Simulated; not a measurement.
# As2LaZr2, a composed functional: a self-consistent calculation at fixed positions

Program: an electronic-structure code (development build), plane waves with its own PAW datasets. The cell is a known structure type with other elements put in, then strained and with its atoms displaced. It was generated, and needn't be a real material.

## Input

Lengths are in Å, energies in eV and positions fractional. Keys for the starting density, mixing and convergence are left out.

```yaml
crystal:
  lattice:
    - [2.066777, 3.721335, 0.036189]
    - [-2.224865, 3.812606, -0.079551]
    - [0.195059, -0.042193, 7.383271]
  atoms:
    - { symbol: As, position: [0.324931, 0.339107, 0.260689] }
    - { symbol: As, position: [0.674965, 0.673443, 0.745766] }
    - { symbol: La, position: [0.993029, 0.987967, 0.993461] }
    - { symbol: Zr, position: [0.339427, 0.32461, 0.624619] }
    - { symbol: Zr, position: [0.664337, 0.670691, 0.383292] }
kpoints:
  mp_grid: { grid: [3, 3, 2], shift: [0, 0, 0] }
magnetization:
  spin_polarized: false
scf:
  occupations: { method: cold, width: 0.1591 }
hamiltonian:
  pseudopotentials: { kind: paw }
  xc:
    exchange: pbe
    correlation: pbe
    exx: { coeff: 0.124, omega: 0.103 }
basis:
  ecutwfc: 420
```

## Result

The hybrid ran on the mesh above. Its free energy and density were then corrected to a 5×5×3 mesh, by adding the change that a PBE run showed between the two meshes.

- Free energy: -24340.4008 eV per cell, -4868.0802 eV per atom (its zero depends on the PAW datasets)
- Valence electrons: 65
- k-points at the start of the run: 10
- Spin: not polarised

Electrons near each atom are the smooth valence density's integral over a sphere (radii in Å: As 1.40, La 1.40, Zr 1.40). The spheres may overlap, only waves up to 11 Å⁻¹ are summed, and the values aren't ionic charges.

| Atom | Electrons |
|---|---|
| As 1 | 14.44 |
| As 2 | 14.48 |
| La 3 | 8.20 |
| Zr 4 | 10.22 |
| Zr 5 | 10.19 |

Long-wave Fourier components of the smooth valence density, as its integral over the cell times exp(-iG·r), in electrons:

| h k l | d, Å | Re | Im |
|---|---|---|---|
| 0 0 1 | 7.375 | -7.51 | 0.79 |
| 0 1 0 | 3.792 | -12.9 | 0.77 |
| 1 1 0 | 3.764 | -14.8 | 1.14 |
| 0 0 2 | 3.688 | -16.4 | 1.33 |
| 1 0 0 | 3.658 | -12.6 | 0.32 |
| 0 1 -1 | 3.446 | 20.8 | -0.34 |
| 1 1 -1 | 3.366 | 0.06 | 1.06 |
| 1 1 1 | 3.340 | 20.3 | -0.30 |
| 1 0 1 | 3.332 | -1.27 | 0.31 |
| 0 1 1 | 3.304 | -1.10 | 1.51 |
| 1 0 -1 | 3.226 | 21.0 | 0.39 |
| 0 1 -2 | 2.715 | 20.0 | 0.56 |
| 1 0 2 | 2.651 | 4.14 | 0.56 |
| 1 1 -2 | 2.647 | 5.76 | -0.36 |

This state isn't known to be the ground state.
